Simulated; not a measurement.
# B16Os12Sc4, r2SCAN: a self-consistent calculation at fixed positions

Program: an electronic-structure code (development build), plane waves with its own PAW datasets. The cell is disordered. It was generated, and needn't be a real material.

## Input

Lengths are in Å, energies in eV and positions fractional. Keys for the starting density, mixing and convergence are left out.

```yaml
crystal:
  lattice:
    - [7.548699, -0.332003, 0.941441]
    - [1.593749, 7.213685, -0.301509]
    - [-0.717395, 0.199841, 7.01577]
  atoms:
    - { symbol: B, position: [0.123675, 0.075636, 0.636807] }
    - { symbol: B, position: [0.915326, 0.569072, 0.086546] }
    - { symbol: B, position: [0.291955, 0.799241, 0.611675] }
    - { symbol: B, position: [0.733562, 0.074278, 0.785279] }
    - { symbol: Os, position: [0.982192, 0.902443, 0.878487] }
    - { symbol: Os, position: [0.06757, 0.66082, 0.325401] }
    - { symbol: Os, position: [0.34597, 0.419467, 0.237471] }
    - { symbol: Os, position: [0.664104, 0.497529, 0.252577] }
    - { symbol: Os, position: [0.730091, 0.560654, 0.84966] }
    - { symbol: Os, position: [0.030942, 0.321993, 0.375006] }
    - { symbol: Os, position: [0.3415, 0.149416, 0.460257] }
    - { symbol: Os, position: [0.499127, 0.826558, 0.326834] }
    - { symbol: B, position: [0.877987, 0.310605, 0.698561] }
    - { symbol: B, position: [0.402362, 0.248313, 0.761456] }
    - { symbol: B, position: [0.417363, 0.123999, 0.154043] }
    - { symbol: B, position: [0.778305, 0.716065, 0.404477] }
    - { symbol: Sc, position: [0.118937, 0.573302, 0.697349] }
    - { symbol: Sc, position: [0.380009, 0.666075, 0.962761] }
    - { symbol: Sc, position: [0.689681, 0.197629, 0.475329] }
    - { symbol: Sc, position: [0.893206, 0.254124, 0.028147] }
    - { symbol: B, position: [0.044257, 0.863929, 0.569487] }
    - { symbol: B, position: [0.844487, 0.519493, 0.557216] }
    - { symbol: B, position: [0.557451, 0.185494, 0.956609] }
    - { symbol: B, position: [0.208988, 0.896415, 0.383926] }
    - { symbol: B, position: [0.826611, 0.757266, 0.657105] }
    - { symbol: B, position: [0.11374, 0.277043, 0.795591] }
    - { symbol: B, position: [0.148183, 0.866656, 0.13377] }
    - { symbol: B, position: [0.883153, 0.922467, 0.383349] }
    - { symbol: Os, position: [0.502809, 0.550405, 0.582088] }
    - { symbol: Os, position: [0.544622, 0.896149, 0.682767] }
    - { symbol: Os, position: [0.722363, 0.97174, 0.126763] }
    - { symbol: Os, position: [0.277361, 0.03226, 0.905567] }
kpoints:
  mp_grid: { grid: [3, 3, 3], shift: [0.0, 0.5, 0.0] }
magnetization:
  spin_polarized: false
scf:
  occupations: { method: fermi_dirac, width: 0.0682 }
  lower_state_search: "off"
hamiltonian:
  pseudopotentials: { kind: paw }
  xc: r2scan
basis:
  ecutwfc: 500
```

## Result

- Free energy: -147822.3679 eV per cell, -4619.4490 eV per atom (its zero depends on the PAW datasets)
- Energy extrapolated to zero smearing: -147822.2258 eV per cell
- Valence electrons: 284
- k-points at the start of the run: 14
- Spin: not polarised

Electrons near each atom are the smooth valence density's integral over a sphere (radii in Å: B 1.15, Os 1.40, Sc 1.40). The spheres may overlap, only waves up to 11 Å⁻¹ are summed, and the values aren't ionic charges.

| Atom | Electrons |
|---|---|
| B 1 | 3.03 |
| B 2 | 2.67 |
| B 3 | 3.03 |
| B 4 | 2.92 |
| Os 5 | 15.20 |
| Os 6 | 15.36 |
| Os 7 | 14.93 |
| Os 8 | 15.09 |
| Os 9 | 15.11 |
| Os 10 | 14.93 |
| Os 11 | 15.22 |
| Os 12 | 15.16 |
| B 13 | 2.93 |
| B 14 | 2.69 |
| B 15 | 2.99 |
| B 16 | 3.25 |
| Sc 17 | 9.95 |
| Sc 18 | 9.74 |
| Sc 19 | 9.84 |
| Sc 20 | 9.96 |
| B 21 | 3.44 |
| B 22 | 3.23 |
| B 23 | 2.89 |
| B 24 | 3.20 |
| B 25 | 3.16 |
| B 26 | 2.97 |
| B 27 | 2.86 |
| B 28 | 3.00 |
| Os 29 | 14.98 |
| Os 30 | 15.16 |
| Os 31 | 14.96 |
| Os 32 | 15.22 |

Long-wave Fourier components of the smooth valence density, as its integral over the cell times exp(-iG·r), in electrons:

| h k l | d, Å | Re | Im |
|---|---|---|---|
| 1 0 0 | 7.506 | -17.2 | 2.94 |
| 0 1 0 | 7.286 | -2.79 | 14.9 |
| 0 0 1 | 7.048 | -15.0 | -11.8 |
| 1 1 0 | 5.728 | -8.37 | -16.2 |
| 1 0 1 | 5.209 | 14.4 | 14.3 |
| 0 1 -1 | 5.167 | 29.2 | -11.5 |
| 1 0 -1 | 5.070 | 13.5 | 7.57 |
| 0 1 1 | 4.970 | 3.19 | 21.4 |
| 1 -1 0 | 4.840 | 1.03 | 0.25 |
| 1 1 -1 | 4.467 | 2.82 | -5.14 |
| 1 1 1 | 4.424 | 31.3 | 2.32 |
| 1 -1 1 | 4.073 | 21.5 | 1.06 |
| 1 -1 -1 | 3.911 | -4.27 | -6.78 |
| 2 0 0 | 3.753 | 8.91 | -1.67 |

This state isn't known to be the ground state.
